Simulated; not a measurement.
# CuMg2P2O8, RPBE: a self-consistent calculation at fixed positions

Program: an electronic-structure code (development build), plane waves with its own PAW datasets. The cell is a known structure type with other elements put in, then strained and with its atoms displaced. It was generated, and needn't be a real material.

## Input

Lengths are in Å, energies in eV and positions fractional. Keys for the starting density, mixing and convergence are left out.

```yaml
crystal:
  lattice:
    - [5.018501, -0.018623, -0.036446]
    - [1.987621, 5.19625, 0.018302]
    - [0.354095, 2.047326, 6.499265]
  atoms:
    - { symbol: Cu, position: [0.483818, 0.012177, 0.493281] }
    - { symbol: Mg, position: [0.195944, 0.761074, 0.179093] }
    - { symbol: Mg, position: [0.77884, 0.279327, 0.809701] }
    - { symbol: P, position: [0.854641, 0.340346, 0.293085] }
    - { symbol: P, position: [0.161632, 0.651403, 0.738668] }
    - { symbol: O, position: [0.154337, 0.311881, 0.342462] }
    - { symbol: O, position: [0.851842, 0.631632, 0.676278] }
    - { symbol: O, position: [0.715562, 0.242344, 0.487283] }
    - { symbol: O, position: [0.265333, 0.770336, 0.509242] }
    - { symbol: O, position: [0.896547, 0.140462, 0.146752] }
    - { symbol: O, position: [0.118612, 0.851072, 0.85861] }
    - { symbol: O, position: [0.672703, 0.601545, 0.16859] }
    - { symbol: O, position: [0.321554, 0.349878, 0.827544] }
kpoints:
  mp_grid: { grid: [4, 4, 3], shift: [0.5, 0.0, 0.5] }
magnetization:
  spin_polarized: false
scf:
  occupations: { method: fermi_dirac }
  lower_state_search: "off"
hamiltonian:
  pseudopotentials: { kind: paw }
  xc: rpbe
basis:
  ecutwfc: 420
```

## Result

- Free energy: -16561.8375 eV per cell, -1273.9875 eV per atom (its zero depends on the PAW datasets)
- Energy extrapolated to zero smearing: -16561.7689 eV per cell
- Valence electrons: 97
- k-points at the start of the run: 24
- Spin: not polarised

Electrons near each atom are the smooth valence density's integral over a sphere (radii in Å: Cu 1.40, Mg 1.40, P 1.39, O 0.95). The spheres may overlap, only waves up to 11 Å⁻¹ are summed, and the values aren't ionic charges.

| Atom | Electrons |
|---|---|
| Cu 1 | 18.55 |
| Mg 2 | 8.91 |
| Mg 3 | 8.96 |
| P 4 | 10.22 |
| P 5 | 8.88 |
| O 6 | 5.95 |
| O 7 | 5.76 |
| O 8 | 5.94 |
| O 9 | 5.80 |
| O 10 | 5.83 |
| O 11 | 5.92 |
| O 12 | 6.01 |
| O 13 | 5.88 |

Long-wave Fourier components of the smooth valence density, as its integral over the cell times exp(-iG·r), in electrons:

| h k l | d, Å | Re | Im |
|---|---|---|---|
| 0 0 1 | 6.489 | -16.4 | -0.24 |
| 0 1 0 | 4.953 | 6.61 | -3.40 |
| 0 1 1 | 4.691 | -12.5 | -0.64 |
| 1 0 0 | 4.682 | -0.97 | -2.11 |
| 1 1 0 | 4.243 | 7.61 | -3.49 |
| 1 0 -1 | 3.931 | 21.3 | 1.63 |
| 1 1 1 | 3.926 | 10.8 | -0.45 |
| 1 0 1 | 3.676 | 14.6 | 0.90 |
| 0 1 -1 | 3.459 | -15.5 | 5.96 |
| 1 1 -1 | 3.267 | 28.8 | 1.93 |
| 0 0 2 | 3.244 | -0.92 | 1.85 |
| 0 1 2 | 3.201 | 40.5 | 1.15 |
| 1 -1 0 | 2.921 | -27.5 | -7.76 |
| 1 -1 -1 | 2.921 | 11.1 | 2.97 |

This state isn't known to be the ground state.
